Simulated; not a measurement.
# Mn2O2, a composed functional: a self-consistent calculation at fixed positions

Program: an electronic-structure code (development build), plane waves with its own PAW datasets. The cell is a known structure type with other elements put in, at an estimated volume. It was generated, and needn't be a real material.

## Input

Lengths are in Å, energies in eV and positions fractional. Keys for the starting density, mixing and convergence are left out.

```yaml
crystal:
  lattice:
    - [3.809619, 5.955434, 0.0]
    - [3.809619, -5.955434, 0.0]
    - [0.0, 0.0, 3.53861]
  atoms:
    - { symbol: Mn, position: [0.0, 0.0, 0.0], spin: 4.5 }
    - { symbol: Mn, position: [0.5, 0.5, 0.0], spin: 4.5 }
    - { symbol: O, position: [0.25, 0.25, 0.0] }
    - { symbol: O, position: [0.75, 0.75, 0.0] }
kpoints:
  mp_grid: { grid: [3, 3, 5], shift: [0.5, 0.5, 0.5] }
magnetization:
  spin_polarized: true
scf:
  occupations: { method: fermi_dirac }
hamiltonian:
  pseudopotentials: { kind: paw }
  xc: { exchange: r2scan, correlation: pbesol }
basis:
  ecutwfc: 500
```

## Result

- Free energy: -8953.9919 eV per cell, -2238.4980 eV per atom (its zero depends on the PAW datasets)
- Energy extrapolated to zero smearing: -8953.9919 eV per cell
- Valence electrons: 42
- k-points at the start of the run: 23 (the crystal's symmetry wasn't imposed)
- Spin: collinear
- Total spin moment of the cell: about 0.0 μB

Electrons near each atom are the smooth valence density's integral over a sphere (radii in Å: Mn 1.40, O 0.95). The spheres may overlap, only waves up to 11 Å⁻¹ are summed, and the values aren't ionic charges. The spin moments are the program's own, from other spheres that don't overlap.

| Atom | Electrons | Spin moment, μB |
|---|---|---|
| Mn 1 | 14.21 | 3.71 |
| Mn 2 | 14.21 | -3.71 |
| O 3 | 5.68 | 0.00 |
| O 4 | 5.68 | 0.00 |

Long-wave Fourier components of the smooth valence density, as its integral over the cell times exp(-iG·r), in electrons:

| h k l | d, Å | Re | Im |
|---|---|---|---|
| 1 -1 0 | 5.955 | 38.1 | 0.00 |
| 1 1 0 | 3.810 | 12.0 | 0.00 |
| 0 0 1 | 3.539 | 32.4 | 0.00 |
| 0 2 0 | 3.209 | 11.6 | 0.00 |
| 2 0 0 | 3.209 | 11.6 | 0.00 |
| 1 -1 1 | 3.042 | 30.0 | 0.00 |
| 1 -1 -1 | 3.042 | 30.0 | 0.00 |
| 2 -2 0 | 2.978 | 29.6 | 0.00 |
| 1 1 1 | 2.593 | 10.7 | 0.00 |
| 1 1 -1 | 2.593 | 10.7 | 0.00 |
| 0 2 1 | 2.377 | 10.3 | 0.00 |
| 0 2 -1 | 2.377 | 10.3 | 0.00 |
| 2 0 1 | 2.377 | 10.3 | 0.00 |
| 2 0 -1 | 2.377 | 10.3 | 0.00 |

This state isn't known to be the ground state.
